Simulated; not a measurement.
# HGe2, revPBE: a self-consistent calculation at fixed positions

Program: an electronic-structure code (development build), plane waves with its own PAW datasets. The cell is a known structure type with other elements put in, then strained and with its atoms displaced. It was generated, and needn't be a real material.

## Input

Lengths are in Å, energies in eV and positions fractional. Keys for the starting density, mixing and convergence are left out.

```yaml
crystal:
  lattice:
    - [1.728994, 2.994423, 0.002262]
    - [-1.723491, 2.991246, 0.017035]
    - [-0.016054, 0.012107, 3.735377]
  atoms:
    - { symbol: H, position: [0.000217, 0.995998, 0.014706] }
    - { symbol: Ge, position: [0.366241, 0.294262, 0.519922] }
    - { symbol: Ge, position: [0.695916, 0.640136, 0.514627] }
kpoints:
  mp_grid: { grid: [6, 6, 5], shift: [0.5, 0.0, 0.5] }
magnetization:
  spin_polarized: false
scf:
  occupations: { method: fermi_dirac }
  lower_state_search: "off"
hamiltonian:
  pseudopotentials: { kind: paw }
  xc: revpbe
basis:
  ecutwfc: 420
```

## Result

- Free energy: -8607.1682 eV per cell, -2869.0561 eV per atom (its zero depends on the PAW datasets)
- Energy extrapolated to zero smearing: -8607.1478 eV per cell
- Valence electrons: 29
- k-points at the start of the run: 90
- Spin: not polarised

Electrons near each atom are the smooth valence density's integral over a sphere (radii in Å: H 0.66, Ge 1.40). The spheres may overlap, only waves up to 11 Å⁻¹ are summed, and the values aren't ionic charges.

| Atom | Electrons |
|---|---|
| H 1 | 0.51 |
| Ge 2 | 14.32 |
| Ge 3 | 14.32 |

Long-wave Fourier components of the smooth valence density, as its integral over the cell times exp(-iG·r), in electrons:

| h k l | d, Å | Re | Im |
|---|---|---|---|
| 0 0 1 | 3.735 | -20.7 | 2.27 |
| 1 0 0 | 2.993 | -9.00 | 1.92 |
| 1 1 0 | 2.993 | -9.47 | -0.09 |
| 0 1 0 | 2.988 | -8.14 | -1.83 |
| 0 1 1 | 2.346 | 8.47 | 0.74 |
| 1 1 1 | 2.343 | 8.96 | -0.86 |
| 1 0 -1 | 2.341 | 8.73 | -0.67 |
| 1 0 1 | 2.331 | 8.80 | -2.64 |
| 1 1 -1 | 2.328 | 9.35 | 1.12 |
| 0 1 -1 | 2.321 | 7.59 | 2.36 |
| 0 0 2 | 1.868 | 14.1 | -3.09 |
| 2 1 0 | 1.729 | 12.7 | -2.31 |
| 1 -1 0 | 1.726 | 11.9 | -4.93 |
| 1 2 0 | 1.726 | 12.6 | 2.72 |

This state isn't known to be the ground state.
